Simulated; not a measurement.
# Rb, r2SCAN: a self-consistent calculation at fixed positions

Program: an electronic-structure code (development build), plane waves with its own PAW datasets. The system is an isolated atom, molecule or cluster in a periodic box.

## Input

Lengths are in Å, energies in eV and positions fractional. Keys for the starting density, mixing and convergence are left out.

```yaml
crystal:
  lattice:
    - [10.347895, 0.0, 0.0]
    - [0.0, 11.630693, 0.0]
    - [0.0, 0.0, 11.233191]
  atoms:
    - { symbol: Rb, position: [0.47559, 0.730709, 0.360858] }
kpoints:
  mp_grid: { grid: [1, 1, 1], shift: [0.0, 0.0, 0.0] }
magnetization:
  spin_polarized: false
scf:
  occupations: { method: fermi_dirac }
  lower_state_search: "off"
hamiltonian:
  pseudopotentials: { kind: paw }
  xc: r2scan
basis:
  ecutwfc: 500
```

## Result

- Free energy: -3277.1808 eV per cell, -3277.1808 eV per atom (its zero depends on the PAW datasets)
- Energy extrapolated to zero smearing: -3277.1115 eV per cell
- Valence electrons: 9
- k-points at the start of the run: 1
- Spin: not polarised

Electrons near each atom are the smooth valence density's integral over a sphere (radii in Å: Rb 1.40). The spheres may overlap, only waves up to 11 Å⁻¹ are summed, and the values aren't ionic charges.

| Atom | Electrons |
|---|---|
| Rb 1 | 7.43 |

Long-wave Fourier components of the smooth valence density, as its integral over the cell times exp(-iG·r), in electrons:

| h k l | d, Å | Re | Im |
|---|---|---|---|
| 0 1 0 | 11.631 | -1.00 | 8.20 |
| 0 0 1 | 11.233 | -5.26 | -6.29 |
| 1 0 0 | 10.348 | -7.96 | -1.23 |
| 0 1 1 | 8.080 | 6.42 | -4.17 |
| 0 1 -1 | 8.080 | -5.23 | -5.59 |
| 1 1 0 | 7.731 | 2.04 | -7.26 |
| 1 -1 0 | 7.731 | -0.24 | 7.54 |
| 1 0 1 | 7.611 | 3.88 | 6.43 |
| 1 0 -1 | 7.611 | 5.64 | -4.95 |
| 1 1 1 | 6.369 | -6.47 | 2.90 |
| 1 1 -1 | 6.369 | 4.00 | 5.85 |
| 1 -1 1 | 6.369 | 5.58 | -4.37 |
| 1 -1 -1 | 6.369 | -5.29 | -4.72 |
| 0 2 0 | 5.815 | -6.66 | -1.65 |

This state isn't known to be the ground state.
